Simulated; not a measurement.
# O8Pd2Lu2, r2SCAN with spin-orbit coupling: a self-consistent calculation at fixed positions

Program: an electronic-structure code (development build), plane waves with its own PAW datasets. The cell is a known structure type with other elements put in, at an estimated volume. It was generated, and needn't be a real material.

## Input

Lengths are in Å, energies in eV and positions fractional. Keys for the starting density, mixing and convergence are left out.

```yaml
crystal:
  lattice:
    - [5.183692, 0.0, 0.0]
    - [0.0, 5.365715, 0.0]
    - [-0.530389, 0.0, 4.979441]
  atoms:
    - { symbol: O, position: [0.0995, 0.0844, 0.2505] }
    - { symbol: O, position: [0.4005, 0.0844, 0.7495] }
    - { symbol: O, position: [0.9005, 0.9156, 0.7495] }
    - { symbol: O, position: [0.5995, 0.9156, 0.2505] }
    - { symbol: O, position: [0.5018, 0.433, 0.2704] }
    - { symbol: O, position: [0.9982, 0.433, 0.7296] }
    - { symbol: O, position: [0.4982, 0.567, 0.7296] }
    - { symbol: O, position: [0.0018, 0.567, 0.2704] }
    - { symbol: Pd, position: [0.25, 0.3038, 0.0] }
    - { symbol: Pd, position: [0.75, 0.6962, 0.0] }
    - { symbol: Lu, position: [0.25, 0.7681, 0.5] }
    - { symbol: Lu, position: [0.75, 0.2319, 0.5] }
kpoints:
  mp_grid: { grid: [4, 4, 4], shift: [0.5, 0.5, 0.0] }
magnetization:
  noncollinear: true
  spin_orbit: true
scf:
  occupations: { method: cold, width: 0.011 }
hamiltonian:
  pseudopotentials: { kind: paw_fr }
  xc: r2scan
basis:
  ecutwfc: 500
```

## Result

- Free energy: -47937.6580 eV per cell, -3994.8048 eV per atom (its zero depends on the PAW datasets)
- Energy extrapolated to zero smearing: -47937.6581 eV per cell
- Valence electrons: 134
- k-points at the start of the run: 16
- Spin: spinor wavefunctions, with every site's spin moment under 0.01 μB

Electrons near each atom are the smooth valence density's integral over a sphere (radii in Å: O 0.95, Pd 1.40, Lu 1.40). The spheres may overlap, only waves up to 11 Å⁻¹ are summed, and the values aren't ionic charges.

| Atom | Electrons |
|---|---|
| O 1 | 5.62 |
| O 2 | 5.62 |
| O 3 | 5.62 |
| O 4 | 5.62 |
| O 5 | 5.76 |
| O 6 | 5.76 |
| O 7 | 5.76 |
| O 8 | 5.76 |
| Pd 9 | 17.75 |
| Pd 10 | 17.75 |
| Lu 11 | 23.44 |
| Lu 12 | 23.44 |

Long-wave Fourier components of the smooth valence density, as its integral over the cell times exp(-iG·r), in electrons:

| h k l | d, Å | Re | Im |
|---|---|---|---|
| 0 1 0 | 5.366 | -6.19 | 0.00 |
| 0 0 1 | 4.979 | -15.5 | 0.00 |
| 1 1 0 | 3.717 | 7.54 | 0.00 |
| 1 -1 0 | 3.717 | -7.54 | 0.00 |
| 0 1 1 | 3.650 | -10.5 | 0.00 |
| 0 1 -1 | 3.650 | -10.5 | 0.00 |
| 1 1 -1 | 3.094 | -56.7 | 0.00 |
| 1 -1 -1 | 3.094 | 56.7 | 0.00 |
| 1 1 1 | 2.875 | -54.1 | 0.00 |
| 1 -1 1 | 2.875 | 54.1 | 0.00 |
| 0 2 0 | 2.683 | -28.4 | 0.00 |
| 2 0 0 | 2.577 | -30.1 | 0.00 |
| 0 0 2 | 2.490 | 19.5 | 0.00 |
| 2 0 -1 | 2.395 | 23.9 | 0.00 |

A later search on this cell and these settings reached a state 9.0 meV per atom lower, so the state above isn't the ground state.
